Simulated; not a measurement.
# Mn3O8In2, r2SCAN: a self-consistent calculation at fixed positions

Program: an electronic-structure code (development build), plane waves with its own PAW datasets. The cell is a slab in vacuum. It was generated, and needn't be a real material.

## Input

Lengths are in Å, energies in eV and positions fractional. Keys for the starting density, mixing and convergence are left out.

```yaml
crystal:
  lattice:
    - [5.798553, 0.0, 0.0]
    - [-1.993575, 6.140598, 0.0]
    - [0.0, 0.0, 14.275023]
  atoms:
    - { symbol: Mn, position: [0.220526, 0.199504, 0.016511] }
    - { symbol: Mn, position: [0.54987, 0.485183, 0.132723] }
    - { symbol: O, position: [0.8335, 0.61943, 0.15384] }
    - { symbol: O, position: [0.539513, 0.65965, 0.247722] }
    - { symbol: Mn, position: [0.893604, 0.873984, 0.068186] }
    - { symbol: O, position: [0.199369, 0.994859, 0.086894] }
    - { symbol: O, position: [0.91538, 0.039693, 0.186787] }
    - { symbol: O, position: [0.563129, 0.729854, 0.064228] }
    - { symbol: O, position: [0.56671, 0.302642, 0.223252] }
    - { symbol: In, position: [0.454556, 0.932433, 0.175227] }
    - { symbol: In, position: [0.970155, 0.3506, 0.212206] }
    - { symbol: O, position: [0.571776, 0.357473, 0.02832] }
    - { symbol: O, position: [0.202298, 0.397065, 0.110721] }
kpoints:
  mp_grid: { grid: [3, 3, 1], shift: [0.5, 0.0, 0.0] }
magnetization:
  spin_polarized: false
scf:
  occupations: { method: fermi_dirac }
  lower_state_search: "off"
hamiltonian:
  pseudopotentials: { kind: paw }
  xc: r2scan
basis:
  ecutwfc: 500
```

## Result

- Free energy: -27470.1031 eV per cell, -2113.0849 eV per atom (its zero depends on the PAW datasets)
- Energy extrapolated to zero smearing: -27469.8992 eV per cell
- Valence electrons: 119
- k-points at the start of the run: 5
- Spin: not polarised

Electrons near each atom are the smooth valence density's integral over a sphere (radii in Å: Mn 1.40, O 0.95, In 1.40). The spheres may overlap, only waves up to 11 Å⁻¹ are summed, and the values aren't ionic charges.

| Atom | Electrons |
|---|---|
| Mn 1 | 15.61 |
| Mn 2 | 17.34 |
| O 3 | 5.78 |
| O 4 | 5.48 |
| Mn 5 | 15.54 |
| O 6 | 5.95 |
| O 7 | 5.64 |
| O 8 | 5.73 |
| O 9 | 5.64 |
| In 10 | 11.32 |
| In 11 | 11.72 |
| O 12 | 5.65 |
| O 13 | 5.77 |

Long-wave Fourier components of the smooth valence density, as its integral over the cell times exp(-iG·r), in electrons:

| h k l | d, Å | Re | Im |
|---|---|---|---|
| 0 0 1 | 14.275 | 74.1 | -74.4 |
| 0 0 2 | 7.138 | -0.02 | -69.8 |
| 0 1 0 | 6.141 | -2.91 | -8.81 |
| 0 1 1 | 5.641 | 1.30 | 1.23 |
| 0 1 -1 | 5.641 | 5.32 | -12.5 |
| 1 0 0 | 5.515 | -9.34 | 3.76 |
| 1 0 1 | 5.145 | 6.44 | 4.79 |
| 1 0 -1 | 5.145 | -12.5 | -11.7 |
| 1 -1 0 | 4.929 | 35.4 | -3.59 |
| 0 0 3 | 4.758 | -20.4 | -21.3 |
| 1 -1 1 | 4.659 | 36.0 | -18.3 |
| 1 -1 -1 | 4.659 | 31.0 | 2.85 |
| 0 1 2 | 4.655 | 13.8 | 0.09 |
| 0 1 -2 | 4.655 | 8.11 | -3.86 |

This state isn't known to be the ground state.
